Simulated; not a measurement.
# HoCs, PBE: a self-consistent calculation at fixed positions

Program: an electronic-structure code (development build), plane waves with its own PAW datasets. The cell is a known structure type with other elements put in, then strained and with its atoms displaced. It was generated, and needn't be a real material.

## Input

Lengths are in Å, energies in eV and positions fractional. Keys for the starting density, mixing and convergence are left out.

```yaml
crystal:
  lattice:
    - [4.248156, -0.014373, 0.002866]
    - [-0.014373, 4.256484, -0.004372]
    - [0.002866, -0.004372, 4.237248]
  atoms:
    - { symbol: Ho, position: [0.483559, 0.504162, 0.512614] }
    - { symbol: Cs, position: [0.020258, 0.999184, 0.003018] }
kpoints:
  mp_grid: { grid: [4, 4, 4], shift: [0.0, 0.0, 0.5] }
magnetization:
  spin_polarized: false
scf:
  occupations: { method: fermi_dirac }
  lower_state_search: "off"
hamiltonian:
  pseudopotentials: { kind: paw }
  xc: pbe
basis:
  ecutwfc: 420
```

## Result

- Free energy: -16986.1203 eV per cell, -8493.0602 eV per atom (its zero depends on the PAW datasets)
- Energy extrapolated to zero smearing: -16985.7353 eV per cell
- Valence electrons: 30
- k-points at the start of the run: 32
- Spin: not polarised

Electrons near each atom are the smooth valence density's integral over a sphere (radii in Å: Ho 1.40, Cs 1.40). The spheres may overlap, only waves up to 11 Å⁻¹ are summed, and the values aren't ionic charges.

| Atom | Electrons |
|---|---|
| Ho 1 | 18.95 |
| Cs 2 | 6.74 |

Long-wave Fourier components of the smooth valence density, as its integral over the cell times exp(-iG·r), in electrons:

| h k l | d, Å | Re | Im |
|---|---|---|---|
| 0 1 0 | 4.256 | -11.4 | 0.45 |
| 1 0 0 | 4.248 | -11.4 | -2.31 |
| 0 0 1 | 4.237 | -11.4 | 1.20 |
| 1 -1 0 | 3.017 | 16.4 | 1.38 |
| 0 1 -1 | 3.006 | 16.5 | 0.80 |
| 1 0 1 | 3.002 | 16.5 | -0.10 |
| 0 1 1 | 3.000 | 16.4 | -1.47 |
| 1 0 -1 | 2.998 | 16.3 | 2.16 |
| 1 1 0 | 2.997 | 16.4 | 0.70 |
| 1 -1 1 | 2.461 | -9.95 | -0.86 |
| 1 -1 -1 | 2.455 | -9.70 | -2.62 |
| 1 1 -1 | 2.447 | -9.79 | -2.00 |
| 1 1 1 | 2.446 | -9.94 | -0.22 |
| 0 2 0 | 2.128 | 11.2 | -0.53 |

This state isn't known to be the ground state.
